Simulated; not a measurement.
# Tb4Cd4Si4, PBE: a self-consistent calculation at fixed positions

Program: an electronic-structure code (development build), plane waves with its own PAW datasets. The cell is a known structure type with other elements put in, then strained and with its atoms displaced. It was generated, and needn't be a real material.

## Input

Lengths are in Å, energies in eV and positions fractional. Keys for the starting density, mixing and convergence are left out.

```yaml
crystal:
  lattice:
    - [7.574494, -0.013194, -0.025159]
    - [-0.007711, 4.381588, -0.018998]
    - [-0.028692, -0.037076, 8.611957]
  atoms:
    - { symbol: Tb, position: [0.019735, 0.266713, 0.698684] }
    - { symbol: Tb, position: [0.461843, 0.671258, 0.193112] }
    - { symbol: Tb, position: [0.535723, 0.298733, 0.801363] }
    - { symbol: Tb, position: [0.003727, 0.752074, 0.332177] }
    - { symbol: Cd, position: [0.160911, 0.23966, 0.067931] }
    - { symbol: Cd, position: [0.363202, 0.767323, 0.554298] }
    - { symbol: Cd, position: [0.624462, 0.238998, 0.437138] }
    - { symbol: Cd, position: [0.854092, 0.745825, 0.947749] }
    - { symbol: Si, position: [0.275304, 0.288549, 0.379854] }
    - { symbol: Si, position: [0.245199, 0.729455, 0.860074] }
    - { symbol: Si, position: [0.797251, 0.239272, 0.124145] }
    - { symbol: Si, position: [0.726749, 0.738684, 0.613055] }
kpoints:
  mp_grid: { grid: [3, 4, 2], shift: [0.0, 0.5, 0.0] }
magnetization:
  spin_polarized: false
scf:
  occupations: { method: fermi_dirac }
  lower_state_search: "off"
hamiltonian:
  pseudopotentials: { kind: paw }
  xc: pbe
basis:
  ecutwfc: 420
```

## Result

- Free energy: -75320.2519 eV per cell, -6276.6877 eV per atom (its zero depends on the PAW datasets)
- Energy extrapolated to zero smearing: -75318.5293 eV per cell
- Valence electrons: 172
- k-points at the start of the run: 12
- Spin: not polarised

Electrons near each atom are the smooth valence density's integral over a sphere (radii in Å: Tb 1.40, Cd 1.40, Si 1.40). The spheres may overlap, only waves up to 11 Å⁻¹ are summed, and the values aren't ionic charges.

| Atom | Electrons |
|---|---|
| Tb 1 | 16.82 |
| Tb 2 | 16.88 |
| Tb 3 | 16.85 |
| Tb 4 | 16.83 |
| Cd 5 | 18.80 |
| Cd 6 | 18.87 |
| Cd 7 | 18.84 |
| Cd 8 | 18.79 |
| Si 9 | 3.34 |
| Si 10 | 3.15 |
| Si 11 | 3.14 |
| Si 12 | 3.21 |

Long-wave Fourier components of the smooth valence density, as its integral over the cell times exp(-iG·r), in electrons:

| h k l | d, Å | Re | Im |
|---|---|---|---|
| 0 0 1 | 8.612 | -3.15 | -0.96 |
| 1 0 0 | 7.574 | -3.29 | -4.93 |
| 1 0 -1 | 5.706 | 25.5 | 0.43 |
| 1 0 1 | 5.669 | 12.4 | 2.38 |
| 0 1 0 | 4.381 | -10.1 | -0.96 |
| 0 0 2 | 4.306 | 6.02 | 1.96 |
| 0 1 -1 | 3.919 | -25.6 | -2.51 |
| 0 1 1 | 3.892 | 15.8 | -2.07 |
| 1 -1 0 | 3.799 | 6.07 | -3.03 |
| 2 0 0 | 3.787 | 31.1 | -1.77 |
| 1 1 0 | 3.787 | 9.13 | 2.66 |
| 1 0 -2 | 3.754 | 29.6 | -0.07 |
| 1 0 2 | 3.732 | -29.5 | 3.61 |
| 1 -1 1 | 3.481 | 41.5 | -1.82 |

This state isn't known to be the ground state.
